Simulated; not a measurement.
# SbBr, a composed functional: a self-consistent calculation at fixed positions

Program: an electronic-structure code (development build), plane waves with its own PAW datasets. The cell is a known structure type with other elements put in, then strained and with its atoms displaced. It was generated, and needn't be a real material.

## Input

Lengths are in Å, energies in eV and positions fractional. Keys for the starting density, mixing and convergence are left out.

```yaml
crystal:
  lattice:
    - [0.019551, 3.179081, 3.167597]
    - [3.209556, 0.013673, 3.173475]
    - [3.186857, 3.16226, 0.036372]
  atoms:
    - { symbol: Sb, position: [0.92548, 0.026049, 0.968312] }
    - { symbol: Br, position: [0.484685, 0.480359, 0.568611] }
kpoints:
  mp_grid: { grid: [5, 5, 5], shift: [0.5, 0.0, 0.5] }
magnetization:
  spin_polarized: false
scf:
  occupations: { method: fermi_dirac }
  lower_state_search: "off"
hamiltonian:
  pseudopotentials: { kind: paw }
  xc: { exchange: r2scan, correlation: pbe }
basis:
  ecutwfc: 500
```

## Result

- Free energy: -9289.7365 eV per cell, -4644.8682 eV per atom (its zero depends on the PAW datasets)
- Energy extrapolated to zero smearing: -9289.7091 eV per cell
- Valence electrons: 22
- k-points at the start of the run: 63
- Spin: not polarised

Electrons near each atom are the smooth valence density's integral over a sphere (radii in Å: Sb 1.40, Br 1.40). The spheres may overlap, only waves up to 11 Å⁻¹ are summed, and the values aren't ionic charges.

| Atom | Electrons |
|---|---|
| Sb 1 | 12.85 |
| Br 2 | 6.04 |

Long-wave Fourier components of the smooth valence density, as its integral over the cell times exp(-iG·r), in electrons:

| h k l | d, Å | Re | Im |
|---|---|---|---|
| 1 1 1 | 3.685 | 5.18 | 5.71 |
| 0 1 0 | 3.664 | 6.28 | -2.15 |
| 1 0 0 | 3.655 | 5.30 | 4.24 |
| 0 0 1 | 3.629 | 6.48 | 3.57 |
| 0 1 1 | 3.188 | 12.1 | -0.62 |
| 1 0 1 | 3.164 | 10.3 | 4.68 |
| 1 1 0 | 3.152 | 11.7 | 3.39 |
| 1 2 1 | 2.257 | 7.59 | 2.11 |
| 1 -1 0 | 2.247 | 6.80 | 3.93 |
| 1 1 2 | 2.244 | 6.13 | 3.53 |
| 2 1 1 | 2.244 | 5.08 | 5.37 |
| 1 0 -1 | 2.227 | 7.42 | 2.37 |
| 0 1 -1 | 2.222 | 7.29 | -1.68 |
| 1 2 2 | 1.927 | 4.29 | 3.18 |

This state isn't known to be the ground state.
